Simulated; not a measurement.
# Hf8O15, PBE: a self-consistent calculation at fixed positions

Program: an electronic-structure code (development build), plane waves with its own PAW datasets. The cell is a crystal's, with a point defect. It was generated, and needn't be a real material.

## Input

Lengths are in Å, energies in eV and positions fractional. Keys for the starting density, mixing and convergence are left out.

```yaml
crystal:
  lattice:
    - [0.0, 5.03624366, 5.03624366]
    - [5.03624366, 0.0, 5.03624366]
    - [5.03624366, 5.03624366, 0.0]
  atoms:
    - { symbol: Hf, position: [0.001670685, 0.001670685, 0.001670685], spin: 0.25 }
    - { symbol: Hf, position: [0.001670685, 0.001670685, 0.494987944], spin: 0.25 }
    - { symbol: Hf, position: [0.001670685, 0.494987944, 0.001670685], spin: 0.25 }
    - { symbol: Hf, position: [0.0, 0.5, 0.5] }
    - { symbol: Hf, position: [0.494987944, 0.001670685, 0.001670685], spin: 0.25 }
    - { symbol: Hf, position: [0.5, 0.0, 0.5] }
    - { symbol: Hf, position: [0.5, 0.5, 0.0] }
    - { symbol: Hf, position: [0.5, 0.5, 0.5] }
    - { symbol: O, position: [0.125, 0.125, 0.125] }
    - { symbol: O, position: [0.125, 0.125, 0.625] }
    - { symbol: O, position: [0.125, 0.625, 0.125] }
    - { symbol: O, position: [0.125, 0.625, 0.625] }
    - { symbol: O, position: [0.625, 0.125, 0.125] }
    - { symbol: O, position: [0.625, 0.125, 0.625] }
    - { symbol: O, position: [0.625, 0.625, 0.125] }
    - { symbol: O, position: [0.625, 0.625, 0.625] }
    - { symbol: O, position: [0.375, 0.375, 0.375] }
    - { symbol: O, position: [0.375, 0.375, 0.875] }
    - { symbol: O, position: [0.375, 0.875, 0.375] }
    - { symbol: O, position: [0.375, 0.875, 0.875] }
    - { symbol: O, position: [0.875, 0.375, 0.375] }
    - { symbol: O, position: [0.875, 0.375, 0.875] }
    - { symbol: O, position: [0.875, 0.875, 0.375] }
kpoints:
  mp_grid: { grid: [3, 3, 3], shift: [0.0, 0.0, 0.0] }
magnetization:
  spin_polarized: true
scf:
  occupations: { method: fermi_dirac }
hamiltonian:
  pseudopotentials: { kind: paw }
  xc: pbe
basis:
  ecutwfc: 420
total_charge: 1
```

## Result

- Free energy: -134338.7356 eV per cell, -5840.8146 eV per atom (its zero depends on the PAW datasets)
- Energy extrapolated to zero smearing: -134338.7321 eV per cell
- Valence electrons: 297
- k-points at the start of the run: 4
- Spin: collinear

Electrons near each atom are the smooth valence density's integral over a sphere (radii in Å: Hf 1.40, O 0.95). The spheres may overlap, only waves up to 11 Å⁻¹ are summed, and the values aren't ionic charges. The spin moments are the program's own, from other spheres that don't overlap.

| Atom | Electrons | Spin moment, μB |
|---|---|---|
| Hf 1 | 24.12 | 0.03 |
| Hf 2 | 24.12 | 0.03 |
| Hf 3 | 24.12 | 0.03 |
| Hf 4 | 24.17 | 0.00 |
| Hf 5 | 24.12 | 0.03 |
| Hf 6 | 24.17 | 0.00 |
| Hf 7 | 24.17 | 0.00 |
| Hf 8 | 24.17 | 0.00 |
| O 9 | 5.83 | 0.04 |
| O 10 | 5.81 | 0.02 |
| O 11 | 5.81 | 0.02 |
| O 12 | 5.81 | 0.02 |
| O 13 | 5.81 | 0.02 |
| O 14 | 5.81 | 0.02 |
| O 15 | 5.81 | 0.02 |
| O 16 | 5.83 | 0.00 |
| O 17 | 5.82 | 0.01 |
| O 18 | 5.83 | 0.00 |
| O 19 | 5.83 | 0.00 |
| O 20 | 5.83 | 0.00 |
| O 21 | 5.83 | 0.00 |
| O 22 | 5.83 | 0.00 |
| O 23 | 5.83 | 0.00 |

Long-wave Fourier components of the smooth valence density, as its integral over the cell times exp(-iG·r), in electrons:

| h k l | d, Å | Re | Im |
|---|---|---|---|
| 0 0 1 | 5.815 | -4.00 | -5.38 |
| 0 1 0 | 5.815 | -4.00 | -5.38 |
| 1 0 0 | 5.815 | -4.00 | -5.38 |
| 1 1 1 | 5.815 | 4.00 | -5.38 |
| 0 1 1 | 5.036 | 0.00 | -7.34 |
| 1 0 1 | 5.036 | 0.00 | -7.34 |
| 1 1 0 | 5.036 | 0.00 | -7.34 |
| 0 1 -1 | 3.561 | -4.93 | 0.00 |
| 1 0 -1 | 3.561 | -4.93 | 0.00 |
| 1 1 2 | 3.561 | 4.93 | 0.00 |
| 1 2 1 | 3.561 | 4.93 | 0.00 |
| 1 -1 0 | 3.561 | -4.93 | 0.00 |
| 2 1 1 | 3.561 | 4.93 | 0.00 |
| 0 1 2 | 3.037 | 3.20 | -3.57 |

This state isn't known to be the ground state.
